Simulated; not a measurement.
# B2Be4O6F2, r2SCAN: a self-consistent calculation at fixed positions

Program: an electronic-structure code (development build), plane waves with its own PAW datasets. The cell is strained, with displaced atoms. It was generated, and needn't be a real material.

## Input

Lengths are in Å, energies in eV and positions fractional. Keys for the starting density, mixing and convergence are left out.

```yaml
crystal:
  lattice:
    - [4.357296, -0.069488, -0.08385]
    - [-2.238826, 3.896195, -0.007019]
    - [-2.355714, 1.216071, 8.44141]
  atoms:
    - { symbol: B, position: [0.735752, 0.237024, 0.250248] }
    - { symbol: B, position: [0.265647, 0.761898, 0.749405] }
    - { symbol: Be, position: [0.448544, 0.574906, 0.315012] }
    - { symbol: Be, position: [0.061309, 0.934101, 0.170203] }
    - { symbol: Be, position: [0.568895, 0.466408, 0.672339] }
    - { symbol: Be, position: [0.949533, 0.062113, 0.813342] }
    - { symbol: O, position: [0.04902, 0.248537, 0.246001] }
    - { symbol: O, position: [0.720074, 0.586289, 0.263545] }
    - { symbol: O, position: [0.432129, 0.931515, 0.25342] }
    - { symbol: O, position: [0.916741, 0.736951, 0.747779] }
    - { symbol: O, position: [0.265395, 0.459349, 0.760434] }
    - { symbol: O, position: [0.553283, 0.048345, 0.747451] }
    - { symbol: F, position: [0.536143, 0.471163, 0.488853] }
    - { symbol: F, position: [0.984323, 0.97994, 0.003789] }
kpoints:
  mp_grid: { grid: [5, 5, 2], shift: [0.5, 0.0, 0.0] }
magnetization:
  spin_polarized: false
scf:
  occupations: { method: fermi_dirac }
  lower_state_search: "off"
hamiltonian:
  pseudopotentials: { kind: paw }
  xc: r2scan
basis:
  ecutwfc: 500
```

## Result

- Free energy: -5734.9660 eV per cell, -409.6404 eV per atom (its zero depends on the PAW datasets)
- Energy extrapolated to zero smearing: -5734.9660 eV per cell
- Valence electrons: 64
- k-points at the start of the run: 26
- Spin: not polarised

Electrons near each atom are the smooth valence density's integral over a sphere (radii in Å: B 1.15, Be 1.31, O 0.95, F 0.96). The spheres may overlap, only waves up to 11 Å⁻¹ are summed, and the values aren't ionic charges.

| Atom | Electrons |
|---|---|
| B 1 | 4.83 |
| B 2 | 5.75 |
| Be 3 | 6.53 |
| Be 4 | 5.35 |
| Be 5 | 4.66 |
| Be 6 | 4.44 |
| O 7 | 6.01 |
| O 8 | 5.96 |
| O 9 | 6.10 |
| O 10 | 6.04 |
| O 11 | 6.04 |
| O 12 | 6.11 |
| F 13 | 6.87 |
| F 14 | 6.89 |

Long-wave Fourier components of the smooth valence density, as the integral over the cell of the density times exp(-iG·r), in electrons:

| h k l | d, Å | Re | Im |
|---|---|---|---|
| 0 0 1 | 8.409 | -0.28 | -0.68 |
| 0 0 2 | 4.205 | -25.0 | 1.64 |
| 0 1 0 | 3.830 | 0.01 | 1.91 |
| 1 -1 -1 | 3.813 | 0.00 | 4.60 |
| 1 0 0 | 3.676 | -1.78 | 2.54 |
| 0 1 1 | 3.663 | 8.22 | 0.79 |
| 1 -1 0 | 3.657 | 9.51 | -1.13 |
| 1 0 -1 | 3.632 | 8.96 | -1.85 |
| 0 1 -1 | 3.331 | 16.5 | 1.73 |
| 1 -1 -2 | 3.314 | 14.4 | -4.89 |
| 1 0 1 | 3.155 | 16.0 | -1.34 |
| 1 0 -2 | 3.073 | 2.07 | 3.00 |
| 1 -1 1 | 3.028 | 0.95 | 1.35 |
| 0 1 2 | 3.027 | -0.24 | -4.42 |

This state isn't known to be the ground state.
